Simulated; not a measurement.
# ScP, PBEsol: a self-consistent calculation at fixed positions

Program: an electronic-structure code (development build), plane waves with its own PAW datasets. The cell is a known structure type with other elements put in, at an estimated volume. It was generated, and needn't be a real material.

## Input

Lengths are in Å, energies in eV and positions fractional. Keys for the starting density, mixing and convergence are left out.

```yaml
crystal:
  lattice:
    - [0.0, 2.643516, 2.643516]
    - [2.643516, 0.0, 2.643516]
    - [2.643516, 2.643516, 0.0]
  atoms:
    - { symbol: Sc, position: [0.0, 0.0, 0.0] }
    - { symbol: P, position: [0.5, 0.5, 0.5] }
kpoints:
  mp_grid: { grid: [6, 6, 6], shift: [0.0, 0.0, 0.0] }
magnetization:
  spin_polarized: false
scf:
  occupations: { method: fermi_dirac, width: 0.0127 }
  lower_state_search: "off"
hamiltonian:
  pseudopotentials: { kind: paw }
  xc: pbesol
basis:
  ecutwfc: 420
```

## Result

- Free energy: -2854.5104 eV per cell, -1427.2552 eV per atom (its zero depends on the PAW datasets)
- Energy extrapolated to zero smearing: -2854.5097 eV per cell
- Valence electrons: 16
- k-points at the start of the run: 16
- Spin: not polarised

Electrons near each atom are the smooth valence density's integral over a sphere (radii in Å: Sc 1.40, P 1.39). The spheres may overlap, only waves up to 11 Å⁻¹ are summed, and the values aren't ionic charges.

| Atom | Electrons |
|---|---|
| Sc 1 | 9.64 |
| P 2 | 4.67 |

Long-wave Fourier components of the smooth valence density, as its integral over the cell times exp(-iG·r), in electrons:

| h k l | d, Å | Re | Im |
|---|---|---|---|
| 0 0 1 | 3.053 | 4.49 | 0.00 |
| 0 1 0 | 3.053 | 4.49 | 0.00 |
| 1 0 0 | 3.053 | 4.49 | 0.00 |
| 1 1 1 | 3.053 | 4.49 | 0.00 |
| 0 1 1 | 2.643 | 6.90 | 0.00 |
| 1 0 1 | 2.643 | 6.90 | 0.00 |
| 1 1 0 | 2.643 | 6.90 | 0.00 |
| 0 1 -1 | 1.869 | 3.80 | 0.00 |
| 1 0 -1 | 1.869 | 3.80 | 0.00 |
| 1 1 2 | 1.869 | 3.80 | 0.00 |
| 1 2 1 | 1.869 | 3.80 | 0.00 |
| 1 -1 0 | 1.869 | 3.80 | 0.00 |
| 2 1 1 | 1.869 | 3.80 | 0.00 |
| 1 1 -1 | 1.594 | 2.93 | 0.00 |

This state isn't known to be the ground state.
